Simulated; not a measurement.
# Ti8O24Ca8, r2SCAN +U: a self-consistent calculation at fixed positions

Program: an electronic-structure code (development build), plane waves with its own PAW datasets. The cell is a crystal's, with a point defect. It was generated, and needn't be a real material. It carries a charge of -1 e.

## Input

Lengths are in Å, energies in eV and positions fractional. Keys for the starting density, mixing and convergence are left out.

```yaml
crystal:
  lattice:
    - [7.79583544, 0.0, 0.0]
    - [0.0, 7.79583544, 0.0]
    - [0.0, 0.0, 7.79583544]
  atoms:
    - { symbol: Ti, position: [0.0, 0.0, 0.0], spin: 1.0 }
    - { symbol: Ti, position: [0.0, 0.0, 0.5] }
    - { symbol: Ti, position: [0.0, 0.5, 0.0] }
    - { symbol: Ti, position: [0.0, 0.5, 0.5] }
    - { symbol: Ti, position: [0.5, 0.0, 0.0] }
    - { symbol: Ti, position: [0.5, 0.0, 0.5] }
    - { symbol: Ti, position: [0.5, 0.5, 0.0] }
    - { symbol: Ti, position: [0.5, 0.5, 0.5] }
    - { symbol: O, position: [0.262681506, 0.0, 0.0] }
    - { symbol: O, position: [0.25, 0.0, 0.5] }
    - { symbol: O, position: [0.25, 0.5, 0.0] }
    - { symbol: O, position: [0.25, 0.5, 0.5] }
    - { symbol: O, position: [0.737318494, 0.0, 0.0] }
    - { symbol: O, position: [0.75, 0.0, 0.5] }
    - { symbol: O, position: [0.75, 0.5, 0.0] }
    - { symbol: O, position: [0.75, 0.5, 0.5] }
    - { symbol: O, position: [0.0, 0.262681506, 0.0] }
    - { symbol: O, position: [0.0, 0.25, 0.5] }
    - { symbol: O, position: [0.0, 0.737318494, 0.0] }
    - { symbol: O, position: [0.0, 0.75, 0.5] }
    - { symbol: O, position: [0.5, 0.25, 0.0] }
    - { symbol: O, position: [0.5, 0.25, 0.5] }
    - { symbol: O, position: [0.5, 0.75, 0.0] }
    - { symbol: O, position: [0.5, 0.75, 0.5] }
    - { symbol: O, position: [0.0, 0.0, 0.262681506] }
    - { symbol: O, position: [0.0, 0.0, 0.737318494] }
    - { symbol: O, position: [0.0, 0.5, 0.25] }
    - { symbol: O, position: [0.0, 0.5, 0.75] }
    - { symbol: O, position: [0.5, 0.0, 0.25] }
    - { symbol: O, position: [0.5, 0.0, 0.75] }
    - { symbol: O, position: [0.5, 0.5, 0.25] }
    - { symbol: O, position: [0.5, 0.5, 0.75] }
    - { symbol: Ca, position: [0.25, 0.25, 0.25] }
    - { symbol: Ca, position: [0.25, 0.25, 0.75] }
    - { symbol: Ca, position: [0.25, 0.75, 0.25] }
    - { symbol: Ca, position: [0.25, 0.75, 0.75] }
    - { symbol: Ca, position: [0.75, 0.25, 0.25] }
    - { symbol: Ca, position: [0.75, 0.25, 0.75] }
    - { symbol: Ca, position: [0.75, 0.75, 0.25] }
    - { symbol: Ca, position: [0.75, 0.75, 0.75] }
kpoints:
  mp_grid: { grid: [3, 3, 3], shift: [0.0, 0.0, 0.0] }
magnetization:
  spin_polarized: true
scf:
  occupations: { method: fermi_dirac }
hamiltonian:
  pseudopotentials: { kind: paw }
  xc: r2scan
  hubbard:
    projectors: all-electron-ortho-atomic
    sites: [{ species: Ti, l: d, u_eff: 3.59 }]
basis:
  ecutwfc: 500
total_charge: -1
```

## Result

- Free energy: -48290.7173 eV per cell, -1207.2679 eV per atom (its zero depends on the PAW datasets)
- Energy extrapolated to zero smearing: -48290.7159 eV per cell
- Valence electrons: 321
- k-points at the start of the run: 14 (the crystal's symmetry wasn't imposed)
- Spin: collinear

Electrons near each atom are the smooth valence density's integral over a sphere (radii in Å: Ti 1.40, O 0.95, Ca 1.40). The spheres may overlap, only waves up to 11 Å⁻¹ are summed, and the values aren't ionic charges. The spin moments are the program's own, from other spheres that don't overlap.

| Atom | Electrons | Spin moment, μB |
|---|---|---|
| Ti 1 | 11.40 | 0.70 |
| Ti 2 | 12.35 | 0.01 |
| Ti 3 | 12.35 | 0.01 |
| Ti 4 | 11.97 | 0.00 |
| Ti 5 | 12.36 | 0.02 |
| Ti 6 | 11.97 | 0.01 |
| Ti 7 | 11.97 | 0.01 |
| Ti 8 | 11.97 | 0.00 |
| O 9 | 5.81 | 0.00 |
| O 10 | 5.80 | 0.00 |
| O 11 | 5.80 | 0.00 |
| O 12 | 5.79 | 0.00 |
| O 13 | 5.81 | 0.00 |
| O 14 | 5.80 | 0.00 |
| O 15 | 5.80 | 0.00 |
| O 16 | 5.79 | 0.00 |
| O 17 | 5.81 | -0.01 |
| O 18 | 5.80 | 0.00 |
| O 19 | 5.81 | -0.01 |
| O 20 | 5.80 | 0.00 |
| O 21 | 5.80 | 0.00 |
| O 22 | 5.79 | 0.00 |
| O 23 | 5.80 | 0.00 |
| O 24 | 5.79 | 0.00 |
| O 25 | 5.81 | -0.01 |
| O 26 | 5.81 | -0.01 |
| O 27 | 5.80 | 0.00 |
| O 28 | 5.80 | 0.00 |
| O 29 | 5.80 | 0.00 |
| O 30 | 5.80 | 0.00 |
| O 31 | 5.79 | 0.00 |
| O 32 | 5.79 | 0.00 |
| Ca 33 | 8.31 | 0.00 |
| Ca 34 | 8.32 | 0.00 |
| Ca 35 | 8.32 | 0.00 |
| Ca 36 | 8.31 | 0.00 |
| Ca 37 | 8.31 | 0.00 |
| Ca 38 | 8.32 | 0.00 |
| Ca 39 | 8.32 | 0.00 |
| Ca 40 | 8.31 | 0.00 |

Long-wave Fourier components of the smooth valence density, as the integral over the cell of the density times exp(-iG·r), in electrons:

| h k l | d, Å | Re | Im |
|---|---|---|---|
| 0 0 1 | 7.796 | -0.79 | 0.00 |
| 0 1 0 | 7.796 | -0.79 | 0.00 |
| 1 0 0 | 7.796 | -0.83 | 0.00 |
| 0 1 1 | 5.513 | -1.75 | 0.00 |
| 0 1 -1 | 5.513 | -1.72 | 0.00 |
| 1 0 1 | 5.513 | -1.75 | 0.00 |
| 1 0 -1 | 5.513 | -1.75 | 0.00 |
| 1 1 0 | 5.513 | -1.75 | 0.00 |
| 1 -1 0 | 5.513 | -1.75 | 0.00 |
| 1 1 1 | 4.501 | -2.55 | 0.00 |
| 1 1 -1 | 4.501 | -2.52 | 0.00 |
| 1 -1 1 | 4.501 | -2.52 | 0.00 |
| 1 -1 -1 | 4.501 | -2.55 | 0.00 |
| 0 0 2 | 3.898 | 55.5 | 0.00 |

This state isn't known to be the ground state.
